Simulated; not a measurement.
# Cs2YCl6Na, PBE: a self-consistent calculation at fixed positions

Program: an electronic-structure code (development build), plane waves with its own PAW datasets. The cell is a slab in vacuum. It was generated, and needn't be a real material.

## Input

Lengths are in Å, energies in eV and positions fractional. Keys for the starting density, mixing and convergence are left out.

```yaml
crystal:
  lattice:
    - [7.362039, 0.0, 0.0]
    - [3.763123, 6.765732, 0.0]
    - [0.0, 0.0, 19.28340955]
  atoms:
    - { symbol: Cs, position: [0.469613, 0.428607, 0.54093341] }
    - { symbol: Cs, position: [0.779937, 0.785733, 0.38271092] }
    - { symbol: "Y", position: [0.120855, 0.122357, 0.47153271] }
    - { symbol: Cl, position: [0.809549, 0.271422, 0.38386766] }
    - { symbol: Cl, position: [0.98218, 0.922728, 0.54351595] }
    - { symbol: Cl, position: [0.482078, 0.939155, 0.53869622] }
    - { symbol: Cl, position: [0.303886, 0.29317, 0.38471094] }
    - { symbol: Cl, position: [0.97504, 0.414071, 0.53833144] }
    - { symbol: Cl, position: [0.279313, 0.793089, 0.38089746] }
    - { symbol: Na, position: [0.785613, 0.766982, 0.61910254] }
kpoints:
  mp_grid: { grid: [3, 3, 1], shift: [0.0, 0.0, 0.0] }
magnetization:
  spin_polarized: false
scf:
  occupations: { method: fermi_dirac }
hamiltonian:
  pseudopotentials: { kind: paw }
  xc: pbe
basis:
  ecutwfc: 420
efield:
  axis: 3
  dipole_correction: true
  amplitude: -0.047
```

## Result

- Free energy: -23172.3973 eV per cell, -2317.2397 eV per atom (its zero depends on the PAW datasets)
- Energy extrapolated to zero smearing: -23172.3940 eV per cell
- Valence electrons: 80
- k-points at the start of the run: 5
- Spin: not polarised

Electrons near each atom are the smooth valence density's integral over a sphere (radii in Å: Cs 1.40, Y 1.40, Cl 1.28, Na 1.40). The spheres may overlap, only waves up to 11 Å⁻¹ are summed, and the values aren't ionic charges.

| Atom | Electrons |
|---|---|
| Cs 1 | 6.67 |
| Cs 2 | 6.67 |
| Y 3 | 8.89 |
| Cl 4 | 6.20 |
| Cl 5 | 6.24 |
| Cl 6 | 6.26 |
| Cl 7 | 6.17 |
| Cl 8 | 6.32 |
| Cl 9 | 6.18 |
| Na 10 | 8.24 |

Long-wave Fourier components of the smooth valence density, as its integral over the cell times exp(-iG·r), in electrons:

| h k l | d, Å | Re | Im |
|---|---|---|---|
| 0 0 1 | 19.283 | -67.5 | -8.52 |
| 0 0 2 | 9.642 | 37.2 | 9.30 |
| 0 1 0 | 6.766 | 7.85 | 1.27 |
| 1 1 0 | 6.500 | -7.02 | -5.14 |
| 1 0 0 | 6.434 | 7.94 | 1.69 |
| 0 0 3 | 6.428 | -5.84 | -1.05 |
| 0 1 1 | 6.384 | -13.1 | -0.04 |
| 0 1 -1 | 6.384 | -1.26 | 1.72 |
| 1 1 1 | 6.159 | 1.83 | 0.88 |
| 1 1 -1 | 6.159 | 8.42 | 10.5 |
| 1 0 1 | 6.103 | -13.3 | 0.09 |
| 1 0 -1 | 6.103 | -1.12 | 0.30 |
| 0 1 2 | 5.538 | 14.7 | -4.14 |
| 0 1 -2 | 5.538 | -3.73 | -7.26 |

This state isn't known to be the ground state.
